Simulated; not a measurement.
# FeCl2, a composed functional: a self-consistent calculation at fixed positions

Program: an electronic-structure code (development build), plane waves with its own PAW datasets. The cell is a known structure type with other elements put in, at an estimated volume. It was generated, and needn't be a real material.

## Input

Lengths are in Å, energies in eV and positions fractional. Keys for the starting density, mixing and convergence are left out.

```yaml
crystal:
  lattice:
    - [1.741666, 3.016652, 0.0]
    - [-1.741666, 3.016652, 0.0]
    - [0.0, 0.0, 5.819924]
  atoms:
    - { symbol: Fe, position: [0.0, 0.0, 0.0] }
    - { symbol: Cl, position: [0.33333, 0.33334, 0.25] }
    - { symbol: Cl, position: [0.66667, 0.66666, 0.75] }
kpoints:
  mp_grid: { grid: [6, 6, 3], shift: [0.0, 0.0, 0.5] }
magnetization:
  spin_polarized: false
scf:
  occupations: { method: fermi_dirac }
  lower_state_search: "off"
hamiltonian:
  pseudopotentials: { kind: paw }
  xc:
    exchange: { pbe: { weight: 1.0, kappa: 0.633, mu: 0.1939 } }
    correlation: pbesol
basis:
  ecutwfc: 420
```

## Result

- Free energy: -6625.3969 eV per cell, -2208.4656 eV per atom (its zero depends on the PAW datasets)
- Energy extrapolated to zero smearing: -6625.3436 eV per cell
- Valence electrons: 30
- k-points at the start of the run: 17
- Spin: not polarised

Electrons near each atom are the smooth valence density's integral over a sphere (radii in Å: Fe 1.40, Cl 1.28). The spheres may overlap, only waves up to 11 Å⁻¹ are summed, and the values aren't ionic charges.

| Atom | Electrons |
|---|---|
| Fe 1 | 15.31 |
| Cl 2 | 6.16 |
| Cl 3 | 6.16 |

Long-wave Fourier components of the smooth valence density, as the integral over the cell of the density times exp(-iG·r), in electrons:

| h k l | d, Å | Re | Im |
|---|---|---|---|
| 0 0 1 | 5.820 | 14.4 | 0.00 |
| 0 1 0 | 3.017 | 7.94 | 0.00 |
| 1 0 0 | 3.017 | 7.94 | 0.00 |
| 1 1 0 | 3.017 | 7.94 | 0.00 |
| 0 0 2 | 2.910 | 4.61 | 0.00 |
| 0 1 1 | 2.678 | 5.62 | 0.00 |
| 0 1 -1 | 2.678 | 15.6 | 0.00 |
| 1 0 1 | 2.678 | 5.62 | 0.00 |
| 1 0 -1 | 2.678 | 15.6 | 0.00 |
| 1 1 1 | 2.678 | 15.6 | 0.00 |
| 1 1 -1 | 2.678 | 5.62 | 0.00 |
| 0 1 2 | 2.094 | 10.4 | 0.00 |
| 0 1 -2 | 2.094 | 10.4 | 0.00 |
| 1 0 2 | 2.094 | 10.4 | 0.00 |

This state isn't known to be the ground state. Spin polarisation was switched off, and a magnetic state may lie much lower.
